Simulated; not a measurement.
# Te6Rb2Hf2Ag2, PBEsol: a self-consistent calculation at fixed positions

Program: an electronic-structure code (development build), plane waves with its own PAW datasets. The cell is disordered. It was generated, and needn't be a real material.

## Input

Lengths are in Å, energies in eV and positions fractional. Keys for the starting density, mixing and convergence are left out.

```yaml
crystal:
  lattice:
    - [7.140086, 0.925643, -0.897922]
    - [0.420179, 8.191852, 0.190279]
    - [-0.405857, -0.475766, 7.086154]
  atoms:
    - { symbol: Te, position: [0.65397, 0.506636, 0.987286] }
    - { symbol: Te, position: [0.678185, 0.052249, 0.932382] }
    - { symbol: Rb, position: [0.735413, 0.94042, 0.432791] }
    - { symbol: Rb, position: [0.041576, 0.706032, 0.981373] }
    - { symbol: Te, position: [0.345333, 0.192177, 0.638252] }
    - { symbol: Te, position: [0.915851, 0.245253, 0.229276] }
    - { symbol: Hf, position: [0.408934, 0.802068, 0.718553] }
    - { symbol: Hf, position: [0.346583, 0.268747, 0.19759] }
    - { symbol: Te, position: [0.028486, 0.178862, 0.847167] }
    - { symbol: Te, position: [0.464784, 0.624271, 0.316528] }
    - { symbol: Ag, position: [0.100418, 0.587746, 0.470608] }
    - { symbol: Ag, position: [0.675947, 0.358153, 0.594282] }
kpoints:
  mp_grid: { grid: [3, 3, 3], shift: [0.5, 0.5, 0.0] }
magnetization:
  spin_polarized: false
scf:
  occupations: { method: gaussian, width: 0.1251 }
  lower_state_search: "off"
hamiltonian:
  pseudopotentials: { kind: paw }
  xc: pbesol
basis:
  ecutwfc: 420
```

## Result

- Free energy: -94080.2000 eV per cell, -7840.0167 eV per atom (its zero depends on the PAW datasets)
- Energy extrapolated to zero smearing: -94080.1519 eV per cell
- Valence electrons: 204
- k-points at the start of the run: 14
- Spin: not polarised

Electrons near each atom are the smooth valence density's integral over a sphere (radii in Å: Te 1.40, Rb 1.40, Hf 1.40, Ag 1.40). The spheres may overlap, only waves up to 11 Å⁻¹ are summed, and the values aren't ionic charges.

| Atom | Electrons |
|---|---|
| Te 1 | 14.07 |
| Te 2 | 14.10 |
| Rb 3 | 7.48 |
| Rb 4 | 7.47 |
| Te 5 | 14.03 |
| Te 6 | 14.04 |
| Hf 7 | 23.58 |
| Hf 8 | 23.56 |
| Te 9 | 14.04 |
| Te 10 | 14.06 |
| Ag 11 | 17.88 |
| Ag 12 | 17.90 |

Long-wave Fourier components of the smooth valence density, as its integral over the cell times exp(-iG·r), in electrons:

| h k l | d, Å | Re | Im |
|---|---|---|---|
| 0 1 0 | 8.078 | -15.6 | -30.6 |
| 1 0 0 | 7.023 | -30.5 | -7.08 |
| 0 0 1 | 6.986 | -5.87 | 7.58 |
| 1 1 0 | 5.809 | 9.97 | -8.41 |
| 1 0 -1 | 5.479 | 10.0 | 25.1 |
| 0 1 -1 | 5.322 | 31.3 | -36.6 |
| 0 1 1 | 5.247 | -1.31 | 11.3 |
| 1 -1 0 | 4.905 | -7.79 | 11.3 |
| 1 1 -1 | 4.870 | -26.0 | -17.0 |
| 1 0 1 | 4.554 | 0.90 | 5.47 |
| 1 -1 -1 | 4.260 | 15.1 | 29.0 |
| 1 1 1 | 4.150 | 26.0 | -0.11 |
| 0 2 0 | 4.039 | -39.3 | -18.1 |
| 1 -1 1 | 3.807 | 24.9 | -23.6 |

This state isn't known to be the ground state.
